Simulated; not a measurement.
# Sr2Rh3S2O2, a composed functional: a self-consistent calculation at fixed positions

Program: an electronic-structure code (development build), plane waves with its own PAW datasets. The cell is a known structure type with other elements put in, then strained and with its atoms displaced. It was generated, and needn't be a real material.

## Input

Lengths are in Å, energies in eV and positions fractional. Keys for the starting density, mixing and convergence are left out.

```yaml
crystal:
  lattice:
    - [0.004832, 4.058847, 0.037239]
    - [4.001742, 0.004832, 0.029769]
    - [1.934114, 1.945309, -9.140969]
  atoms:
    - { symbol: Sr, position: [0.584043, 0.593341, 0.808705] }
    - { symbol: Sr, position: [0.414164, 0.408114, 0.178578] }
    - { symbol: Rh, position: [0.005419, 0.006804, 0.001077] }
    - { symbol: S, position: [0.18486, 0.178311, 0.661394] }
    - { symbol: S, position: [0.829266, 0.849286, 0.343405] }
    - { symbol: Rh, position: [0.250882, 0.738078, 0.500664] }
    - { symbol: Rh, position: [0.753628, 0.264204, 0.507336] }
    - { symbol: O, position: [0.006439, 0.487562, 0.007281] }
    - { symbol: O, position: [0.478078, 0.007616, 0.990964] }
kpoints:
  mp_grid: { grid: [3, 3, 1], shift: [0, 0, 0] }
magnetization:
  spin_polarized: false
scf:
  occupations: { method: fermi_dirac }
hamiltonian:
  pseudopotentials: { kind: paw }
  xc:
    exchange: pbe
    correlation: pbe
    exx: { coeff: 0.338, omega: 0.258 }
total_charge: 1
basis:
  ecutwfc: 420
```

## Result

The hybrid ran on the mesh above. Its free energy and density were then corrected to a 5×5×2 mesh, by adding the change that a PBE run showed between the two meshes.

- Free energy: -29268.9555 eV per cell, -3252.1062 eV per atom (its zero depends on the PAW datasets)
- Valence electrons: 94
- k-points at the start of the run: 5
- Spin: not polarised

Electrons near each atom are the smooth valence density's integral over a sphere (radii in Å: Sr 1.40, Rh 1.40, S 1.32, O 0.95). The spheres may overlap, only waves up to 11 Å⁻¹ are summed, and the values aren't ionic charges.

| Atom | Electrons |
|---|---|
| Sr 1 | 8.01 |
| Sr 2 | 8.02 |
| Rh 3 | 16.51 |
| S 4 | 5.33 |
| S 5 | 5.28 |
| Rh 6 | 16.19 |
| Rh 7 | 16.19 |
| O 8 | 5.74 |
| O 9 | 5.74 |

Long-wave Fourier components of the smooth valence density, as its integral over the cell times exp(-iG·r), in electrons:

| h k l | d, Å | Re | Im |
|---|---|---|---|
| 0 0 1 | 9.172 | -3.14 | 1.14 |
| 0 0 2 | 4.586 | 39.2 | -2.10 |
| 1 0 0 | 3.978 | 5.72 | -1.56 |
| 1 0 1 | 3.947 | 6.02 | -2.64 |
| 0 1 0 | 3.922 | 4.18 | -1.46 |
| 0 1 1 | 3.897 | 8.43 | -1.52 |
| 1 0 -1 | 3.411 | 7.11 | -0.53 |
| 0 1 -1 | 3.371 | 8.75 | -1.16 |
| 1 0 2 | 3.353 | 9.06 | -1.83 |
| 0 1 2 | 3.326 | 4.41 | 0.76 |
| 0 0 3 | 3.058 | -5.55 | 0.27 |
| 1 1 1 | 2.852 | -5.58 | -0.85 |
| 1 -1 0 | 2.846 | -5.48 | 0.23 |
| 1 0 -2 | 2.747 | 19.7 | -0.71 |

This state isn't known to be the ground state.
